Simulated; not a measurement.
# Ho2C4, PBE: a self-consistent calculation at fixed positions

Program: an electronic-structure code (development build), plane waves with its own PAW datasets. The cell matches entry 1528325 of the Crystallography Open Database, at 0.976 times its volume per atom.

## Input

Lengths are in Å, energies in eV and positions fractional. Keys for the starting density, mixing and convergence are left out.

```yaml
crystal:
  lattice:
    - [-3.60350512, 3.60350512, 6.08221673]
    - [1.80175256, -1.80175256, 3.04110836]
    - [1.80175256, 1.80175256, -3.04110836]
  atoms:
    - { symbol: Ho, position: [0.0, 0.0, 0.0] }
    - { symbol: Ho, position: [0.5, 0.0, 0.0] }
    - { symbol: C, position: [0.19785, 0.3957, 0.0] }
    - { symbol: C, position: [0.69785, 0.3957, 0.0] }
    - { symbol: C, position: [0.30215, 0.6043, 0.0] }
    - { symbol: C, position: [0.80215, 0.6043, 0.0] }
kpoints:
  mp_grid: { grid: [3, 6, 7], shift: [0.0, 0.5, 0.5] }
magnetization:
  spin_polarized: true
scf:
  occupations: { method: fermi_dirac }
hamiltonian:
  pseudopotentials: { kind: paw }
  xc: pbe
basis:
  ecutwfc: 420
```

## Result

- Free energy: -23643.2712 eV per cell, -3940.5452 eV per atom (its zero depends on the PAW datasets)
- Energy extrapolated to zero smearing: -23643.1980 eV per cell
- Valence electrons: 58
- k-points at the start of the run: 63
- Spin: collinear
- Total spin moment of the cell: about 7.2 μB

Electrons near each atom are the smooth valence density's integral over a sphere (radii in Å: Ho 1.40, C 1.06). The spheres may overlap, only waves up to 11 Å⁻¹ are summed, and the values aren't ionic charges. The spin moments are the program's own, from other spheres that don't overlap.

| Atom | Electrons | Spin moment, μB |
|---|---|---|
| Ho 1 | 18.98 | 3.62 |
| Ho 2 | 18.98 | 3.62 |
| C 3 | 4.33 | -0.01 |
| C 4 | 4.33 | -0.01 |
| C 5 | 4.33 | -0.01 |
| C 6 | 4.33 | -0.01 |

Long-wave Fourier components of the smooth valence density, as its integral over the cell times exp(-iG·r), in electrons:

| h k l | d, Å | Re | Im |
|---|---|---|---|
| 2 0 0 | 3.100 | 19.8 | 0.00 |
| 0 1 0 | 3.100 | 19.8 | 0.00 |
| 2 0 -1 | 3.100 | 19.8 | 0.00 |
| 0 1 -1 | 3.100 | 19.8 | 0.00 |
| 2 1 -1 | 3.041 | 29.3 | 0.00 |
| 0 0 1 | 2.548 | 31.9 | 0.00 |
| 2 -1 0 | 2.548 | 31.9 | 0.00 |
| 2 1 0 | 1.953 | 19.3 | 0.00 |
| 4 0 -1 | 1.953 | 19.3 | 0.00 |
| 0 2 -1 | 1.953 | 19.3 | 0.00 |
| 2 1 -2 | 1.953 | 19.3 | 0.00 |
| 2 -1 -1 | 1.802 | 20.1 | 0.00 |
| 2 -1 1 | 1.802 | 20.1 | 0.00 |
| 4 1 -1 | 1.767 | 16.9 | 0.00 |

This state isn't known to be the ground state. An open f shell has many self-consistent states, and a run often ends in a higher one.
